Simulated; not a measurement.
# CNH5, revPBE: a self-consistent calculation at fixed positions

Program: an electronic-structure code (development build), plane waves with its own PAW datasets. The system is an isolated atom, molecule or cluster in a periodic box.

## Input

Lengths are in Å, energies in eV and positions fractional. Keys for the starting density, mixing and convergence are left out.

```yaml
crystal:
  lattice:
    - [10.755709, 0.0, 0.0]
    - [0.0, 9.854106, 0.0]
    - [0.0, 0.0, 10.159494]
  atoms:
    - { symbol: C, position: [0.574758901, 0.519910576, 0.494459307] }
    - { symbol: "N", position: [0.432906489, 0.53087796, 0.517870995] }
    - { symbol: H, position: [0.586676018, 0.419973223, 0.491026198] }
    - { symbol: H, position: [0.615231264, 0.580026777, 0.572624467] }
    - { symbol: H, position: [0.581473526, 0.564727361, 0.407349095] }
    - { symbol: H, position: [0.384768736, 0.490524155, 0.446140387] }
    - { symbol: H, position: [0.417177092, 0.486162881, 0.592650905] }
kpoints:
  mp_grid: { grid: [1, 1, 1], shift: [0.0, 0.0, 0.0] }
magnetization:
  spin_polarized: false
scf:
  occupations: { method: fermi_dirac }
  lower_state_search: "off"
hamiltonian:
  pseudopotentials: { kind: paw }
  xc: revpbe
basis:
  ecutwfc: 420
```

## Result

- Free energy: -716.9704 eV per cell, -102.4243 eV per atom (its zero depends on the PAW datasets)
- Energy extrapolated to zero smearing: -716.9704 eV per cell
- Valence electrons: 14
- k-points at the start of the run: 1
- Spin: not polarised

Electrons near each atom are the smooth valence density's integral over a sphere (radii in Å: C 1.06, N 1.02, H 0.66). The spheres may overlap, only waves up to 11 Å⁻¹ are summed, and the values aren't ionic charges.

| Atom | Electrons |
|---|---|
| C 1 | 4.79 |
| N 2 | 5.56 |
| H 3 | 1.02 |
| H 4 | 0.89 |
| H 5 | 1.02 |
| H 6 | 1.05 |
| H 7 | 1.25 |

Long-wave Fourier components of the smooth valence density, as its integral over the cell times exp(-iG·r), in electrons:

| h k l | d, Å | Re | Im |
|---|---|---|---|
| 1 0 0 | 10.756 | -11.8 | 0.19 |
| 0 0 1 | 10.159 | -13.0 | 0.48 |
| 0 1 0 | 9.854 | -12.9 | 1.79 |
| 1 0 1 | 7.386 | 11.3 | -0.55 |
| 1 0 -1 | 7.386 | 10.6 | 0.27 |
| 1 1 0 | 7.266 | 10.9 | -1.57 |
| 1 -1 0 | 7.266 | 10.9 | 1.42 |
| 0 1 1 | 7.073 | 11.9 | -2.07 |
| 0 1 -1 | 7.073 | 12.1 | -1.18 |
| 1 1 1 | 5.910 | -10.5 | 1.80 |
| 1 1 -1 | 5.910 | -9.90 | 1.00 |
| 1 -1 1 | 5.910 | -10.6 | -0.97 |
| 1 -1 -1 | 5.910 | -9.73 | -1.69 |
| 2 0 0 | 5.378 | 6.44 | -0.11 |

This state isn't known to be the ground state.
